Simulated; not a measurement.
# Br8Te2, r2SCAN with spin-orbit coupling: a self-consistent calculation at fixed positions

Program: an electronic-structure code (development build), plane waves with its own PAW datasets. The cell is a known structure type with other elements put in, at an estimated volume. It was generated, and needn't be a real material.

## Input

Lengths are in Å, energies in eV and positions fractional. Keys for the starting density, mixing and convergence are left out.

```yaml
crystal:
  lattice:
    - [-4.520045, 4.520045, 4.075929]
    - [4.520045, -4.520045, 4.075929]
    - [4.520045, 4.520045, -4.075929]
  atoms:
    - { symbol: Br, position: [0.361, 0.804, 0.557] }
    - { symbol: Br, position: [0.804, 0.747, 0.443] }
    - { symbol: Br, position: [0.747, 0.804, 0.943] }
    - { symbol: Br, position: [0.804, 0.361, 0.057] }
    - { symbol: Br, position: [0.639, 0.196, 0.443] }
    - { symbol: Br, position: [0.196, 0.639, 0.943] }
    - { symbol: Br, position: [0.253, 0.196, 0.057] }
    - { symbol: Br, position: [0.196, 0.253, 0.557] }
    - { symbol: Te, position: [0.125, 0.875, 0.25] }
    - { symbol: Te, position: [0.875, 0.125, 0.75] }
kpoints:
  mp_grid: { grid: [3, 3, 3], shift: [0.5, 0.5, 0.5] }
magnetization:
  noncollinear: true
  spin_orbit: true
scf:
  occupations: { method: methfessel_paxton, width: 0.0521 }
hamiltonian:
  pseudopotentials: { kind: paw_fr }
  xc: r2scan
basis:
  ecutwfc: 500
```

## Result

- Free energy: -36284.2470 eV per cell, -3628.4247 eV per atom (its zero depends on the PAW datasets)
- Energy extrapolated to zero smearing: -36284.2470 eV per cell
- Valence electrons: 88
- k-points at the start of the run: 27 (the crystal's symmetry wasn't imposed)
- Spin: spinor wavefunctions, with every site's spin moment under 0.01 μB

Electrons near each atom are the smooth valence density's integral over a sphere (radii in Å: Br 1.40, Te 1.40). The spheres may overlap, only waves up to 11 Å⁻¹ are summed, and the values aren't ionic charges.

| Atom | Electrons |
|---|---|
| Br 1 | 5.96 |
| Br 2 | 5.96 |
| Br 3 | 5.96 |
| Br 4 | 5.96 |
| Br 5 | 5.96 |
| Br 6 | 5.96 |
| Br 7 | 5.96 |
| Br 8 | 5.96 |
| Te 9 | 13.60 |
| Te 10 | 13.60 |

Long-wave Fourier components of the smooth valence density, as its integral over the cell times exp(-iG·r), in electrons:

| h k l | d, Å | Re | Im |
|---|---|---|---|
| 0 1 0 | 6.054 | 19.0 | 0.00 |
| 0 1 -1 | 6.054 | -19.0 | 0.00 |
| 1 0 0 | 6.054 | 19.0 | 0.00 |
| 1 0 -1 | 6.054 | 19.0 | 0.00 |
| 1 -1 1 | 4.520 | -28.1 | 0.00 |
| 1 -1 -1 | 4.520 | 28.1 | 0.00 |
| 0 1 1 | 3.622 | 6.16 | 0.00 |
| 0 1 -2 | 3.622 | -6.16 | 0.00 |
| 1 0 1 | 3.622 | -6.16 | 0.00 |
| 1 0 -2 | 3.622 | -6.16 | 0.00 |
| 1 -2 0 | 3.622 | -6.16 | 0.00 |
| 1 -2 1 | 3.622 | -6.16 | 0.00 |
| 2 -1 0 | 3.622 | -6.16 | 0.00 |
| 2 -1 -1 | 3.622 | 6.16 | 0.00 |

This state isn't known to be the ground state.
